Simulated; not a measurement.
# LuBr2O2, r2SCAN: a self-consistent calculation at fixed positions

Program: an electronic-structure code (development build), plane waves with its own PAW datasets. The cell is a crystal's, with a point defect. It was generated, and needn't be a real material.

## Input

Lengths are in Å, energies in eV and positions fractional. Keys for the starting density, mixing and convergence are left out.

```yaml
crystal:
  lattice:
    - [3.826087, -0.079219, 0.041521]
    - [-0.079219, 3.771776, -0.002459]
    - [0.098883, -0.005857, 8.688817]
  atoms:
    - { symbol: Lu, position: [0.759282, 0.721096, 0.346209] }
    - { symbol: Br, position: [0.315308, 0.249708, 0.193468] }
    - { symbol: Br, position: [0.71643, 0.740858, 0.843295] }
    - { symbol: O, position: [0.78019, 0.279231, 0.480447] }
    - { symbol: O, position: [0.218597, 0.735452, 0.500523] }
kpoints:
  mp_grid: { grid: [5, 5, 2], shift: [0.0, 0.0, 0.5] }
magnetization:
  spin_polarized: false
scf:
  occupations: { method: fermi_dirac }
  lower_state_search: "off"
hamiltonian:
  pseudopotentials: { kind: paw }
  xc: r2scan
basis:
  ecutwfc: 500
```

## Result

- Free energy: -21465.4569 eV per cell, -4293.0914 eV per atom (its zero depends on the PAW datasets)
- Energy extrapolated to zero smearing: -21465.3520 eV per cell
- Valence electrons: 51
- k-points at the start of the run: 25
- Spin: not polarised

Electrons near each atom are the smooth valence density's integral over a sphere (radii in Å: Lu 1.40, Br 1.40, O 0.95). The spheres may overlap, only waves up to 11 Å⁻¹ are summed, and the values aren't ionic charges.

| Atom | Electrons |
|---|---|
| Lu 1 | 22.98 |
| Br 2 | 6.15 |
| Br 3 | 5.69 |
| O 4 | 5.45 |
| O 5 | 5.35 |

Long-wave Fourier components of the smooth valence density, as its integral over the cell times exp(-iG·r), in electrons:

| h k l | d, Å | Re | Im |
|---|---|---|---|
| 0 0 1 | 8.687 | -19.3 | -20.5 |
| 0 0 2 | 4.344 | -2.04 | 21.3 |
| 1 0 0 | 3.823 | 0.56 | 19.4 |
| 0 1 0 | 3.769 | -5.07 | 18.7 |
| 1 0 1 | 3.528 | 6.40 | -10.0 |
| 1 0 -1 | 3.471 | -13.2 | -9.55 |
| 0 1 -1 | 3.459 | -4.94 | -12.4 |
| 0 1 1 | 3.457 | 11.2 | -7.02 |
| 1 0 2 | 2.902 | -18.4 | -3.71 |
| 0 0 3 | 2.896 | 3.58 | -3.71 |
| 0 1 -2 | 2.848 | 18.3 | -1.41 |
| 0 1 2 | 2.846 | -18.3 | -7.71 |
| 1 0 -2 | 2.839 | 22.7 | -6.37 |
| 1 -1 0 | 2.742 | 12.1 | -4.88 |

This state isn't known to be the ground state.
